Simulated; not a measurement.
# O5AgBiBa2, r2SCAN: a self-consistent calculation at fixed positions

Program: an electronic-structure code (development build), plane waves with its own PAW datasets. The cell is a known structure type with other elements put in, then strained and with its atoms displaced. It was generated, and needn't be a real material.

## Input

Lengths are in Å, energies in eV and positions fractional. Keys for the starting density, mixing and convergence are left out.

```yaml
crystal:
  lattice:
    - [3.959774, -0.098345, -0.115871]
    - [-0.098345, 3.942475, 0.008283]
    - [-0.287119, 0.020524, 9.845396]
  atoms:
    - { symbol: O, position: [0.473999, 0.491748, 0.989339] }
    - { symbol: Ag, position: [0.024601, 0.014533, 0.509168] }
    - { symbol: O, position: [0.512955, 0.979887, 0.501403] }
    - { symbol: O, position: [0.990562, 0.489041, 0.507521] }
    - { symbol: Bi, position: [0.983324, 0.01065, 0.008178] }
    - { symbol: O, position: [0.97327, 0.996787, 0.304509] }
    - { symbol: O, position: [0.983979, 0.005223, 0.71003] }
    - { symbol: Ba, position: [0.519067, 0.479598, 0.302623] }
    - { symbol: Ba, position: [0.497334, 0.500654, 0.690488] }
kpoints:
  mp_grid: { grid: [5, 5, 2], shift: [0.5, 0.5, 0.0] }
magnetization:
  spin_polarized: false
scf:
  occupations: { method: gaussian, width: 0.0594 }
  lower_state_search: "off"
hamiltonian:
  pseudopotentials: { kind: paw }
  xc: r2scan
basis:
  ecutwfc: 500
```

## Result

- Free energy: -34785.3828 eV per cell, -3865.0425 eV per atom (its zero depends on the PAW datasets)
- Energy extrapolated to zero smearing: -34785.3812 eV per cell
- Valence electrons: 84
- k-points at the start of the run: 26
- Spin: not polarised

Electrons near each atom are the smooth valence density's integral over a sphere (radii in Å: O 0.95, Ag 1.40, Bi 1.40, Ba 1.40). The spheres may overlap, only waves up to 11 Å⁻¹ are summed, and the values aren't ionic charges.

| Atom | Electrons |
|---|---|
| O 1 | 5.43 |
| Ag 2 | 19.03 |
| O 3 | 5.74 |
| O 4 | 5.76 |
| Bi 5 | 12.43 |
| O 6 | 5.61 |
| O 7 | 5.60 |
| Ba 8 | 7.41 |
| Ba 9 | 7.45 |

Long-wave Fourier components of the smooth valence density, as its integral over the cell times exp(-iG·r), in electrons:

| h k l | d, Å | Re | Im |
|---|---|---|---|
| 0 0 1 | 9.833 | -19.8 | 1.12 |
| 0 0 2 | 4.916 | 24.4 | -2.43 |
| 1 0 0 | 3.951 | 19.0 | 0.58 |
| 0 1 0 | 3.939 | 19.2 | -2.66 |
| 1 0 -1 | 3.742 | -10.3 | 0.68 |
| 0 1 1 | 3.659 | -9.55 | 0.23 |
| 0 1 -1 | 3.654 | -9.03 | 0.36 |
| 1 0 1 | 3.594 | -8.05 | 1.41 |
| 0 0 3 | 3.278 | 5.01 | 2.12 |
| 1 0 -2 | 3.171 | 14.8 | -0.21 |
| 0 1 2 | 3.077 | 13.7 | -2.77 |
| 0 1 -2 | 3.071 | 13.7 | 0.33 |
| 1 0 2 | 2.996 | 12.7 | -4.67 |
| 1 -1 0 | 2.861 | 29.9 | 2.46 |

This state isn't known to be the ground state.
